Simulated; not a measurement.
# Np2Os4, a composed functional: a self-consistent calculation at fixed positions

Program: an electronic-structure code (development build), plane waves with its own PAW datasets. The cell matches entry 1522345 of the Crystallography Open Database, at 1.041 times its volume per atom.

## Input

Lengths are in Å, energies in eV and positions fractional. Keys for the starting density, mixing and convergence are left out.

```yaml
crystal:
  lattice:
    - [0.0, 3.814933, 3.814933]
    - [3.814933, 0.0, 3.814933]
    - [3.814933, 3.814933, 0.0]
  atoms:
    - { symbol: Np, position: [0.0, 0.0, 0.0] }
    - { symbol: Np, position: [0.25, 0.25, 0.25] }
    - { symbol: Os, position: [0.625, 0.625, 0.625] }
    - { symbol: Os, position: [0.125, 0.625, 0.625] }
    - { symbol: Os, position: [0.625, 0.625, 0.125] }
    - { symbol: Os, position: [0.625, 0.125, 0.625] }
kpoints:
  mp_grid: { grid: [4, 4, 4], shift: [0.0, 0.0, 0.0] }
magnetization:
  spin_polarized: false
scf:
  occupations: { method: tetrahedron }
  lower_state_search: "off"
hamiltonian:
  pseudopotentials: { kind: paw }
  xc: { exchange: { slater: 0.34, b88: 0.66 }, correlation: pbe }
basis:
  ecutwfc: 420
```

## Result

- Free energy: -74020.1674 eV per cell, -12336.6946 eV per atom (its zero depends on the PAW datasets)
- Valence electrons: 94
- k-points at the start of the run: 8
- Spin: not polarised

Electrons near each atom are the smooth valence density's integral over a sphere (radii in Å: Np 1.40, Os 1.40). The spheres may overlap, only waves up to 11 Å⁻¹ are summed, and the values aren't ionic charges.

| Atom | Electrons |
|---|---|
| Np 1 | 12.10 |
| Np 2 | 12.10 |
| Os 3 | 14.94 |
| Os 4 | 14.94 |
| Os 5 | 14.94 |
| Os 6 | 14.94 |

Long-wave Fourier components of the smooth valence density, as the integral over the cell of the density times exp(-iG·r), in electrons:

| h k l | d, Å | Re | Im |
|---|---|---|---|
| 0 1 0 | 4.405 | -7.27 | 7.27 |
| 1 0 0 | 4.405 | -7.27 | 7.27 |
| 0 0 1 | 4.405 | -7.27 | 7.27 |
| 1 1 1 | 4.405 | -7.27 | -7.27 |
| 0 1 -1 | 2.698 | 10.7 | 0.00 |
| 1 0 -1 | 2.698 | 10.7 | 0.00 |
| 1 -1 0 | 2.698 | 10.7 | 0.00 |
| 1 2 1 | 2.698 | 10.7 | 0.00 |
| 2 1 1 | 2.698 | 10.7 | 0.00 |
| 1 1 2 | 2.698 | 10.7 | 0.00 |
| 0 2 1 | 2.300 | 13.1 | 13.1 |
| 1 1 -1 | 2.300 | 13.1 | -13.1 |
| 1 2 0 | 2.300 | 13.1 | 13.1 |
| 1 -1 1 | 2.300 | 13.1 | -13.1 |

This state isn't known to be the ground state.
